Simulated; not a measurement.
# PrSi2Au2, a composed functional: a self-consistent calculation at fixed positions

Program: an electronic-structure code (development build), plane waves with its own PAW datasets. The cell matches entry 1510459 of the Crystallography Open Database, at 0.970 times its volume per atom.

## Input

Lengths are in Å, energies in eV and positions fractional. Keys for the starting density, mixing and convergence are left out.

```yaml
crystal:
  lattice:
    - [0.0, 4.259923, 0.0]
    - [4.259923, 0.0, 0.0]
    - [2.129961, 2.129961, -5.043994]
  atoms:
    - { symbol: Pr, position: [0.0, 0.0, 0.0] }
    - { symbol: Si, position: [0.39, 0.39, 0.22] }
    - { symbol: Si, position: [0.61, 0.61, 0.78] }
    - { symbol: Au, position: [0.75, 0.25, 0.5] }
    - { symbol: Au, position: [0.25, 0.75, 0.5] }
kpoints:
  mp_grid: { grid: [5, 5, 4], shift: [0.0, 0.0, 0.0] }
magnetization:
  spin_polarized: false
scf:
  occupations: { method: gaussian, width: 0.1811 }
  lower_state_search: "off"
hamiltonian:
  pseudopotentials: { kind: paw }
  xc: { exchange: rpw86, correlation: pbe }
basis:
  ecutwfc: 420
```

## Result

- Free energy: -34748.3057 eV per cell, -6949.6611 eV per atom (its zero depends on the PAW datasets)
- Energy extrapolated to zero smearing: -34748.1854 eV per cell
- Valence electrons: 59
- k-points at the start of the run: 33
- Spin: not polarised

Electrons near each atom are the smooth valence density's integral over a sphere (radii in Å: Pr 1.40, Si 1.40, Au 1.40). The spheres may overlap, only waves up to 11 Å⁻¹ are summed, and the values aren't ionic charges.

| Atom | Electrons |
|---|---|
| Pr 1 | 10.42 |
| Si 2 | 3.73 |
| Si 3 | 3.73 |
| Au 4 | 18.06 |
| Au 5 | 18.06 |

Long-wave Fourier components of the smooth valence density, as its integral over the cell times exp(-iG·r), in electrons:

| h k l | d, Å | Re | Im |
|---|---|---|---|
| 0 0 1 | 5.044 | -21.3 | 0.00 |
| 0 1 0 | 3.924 | 4.65 | 0.00 |
| 0 1 1 | 3.924 | 4.65 | 0.00 |
| 1 0 0 | 3.924 | 4.65 | 0.00 |
| 1 0 1 | 3.924 | 4.65 | 0.00 |
| 1 1 1 | 3.012 | -15.7 | 0.00 |
| 1 -1 0 | 3.012 | -15.7 | 0.00 |
| 0 1 2 | 2.639 | 5.14 | 0.00 |
| 0 1 -1 | 2.639 | 5.14 | 0.00 |
| 1 0 2 | 2.639 | 5.14 | 0.00 |
| 1 0 -1 | 2.639 | 5.14 | 0.00 |
| 1 1 0 | 2.586 | 24.8 | 0.00 |
| 1 1 2 | 2.586 | 24.8 | 0.00 |
| 1 -1 1 | 2.586 | 24.8 | 0.00 |

This state isn't known to be the ground state.
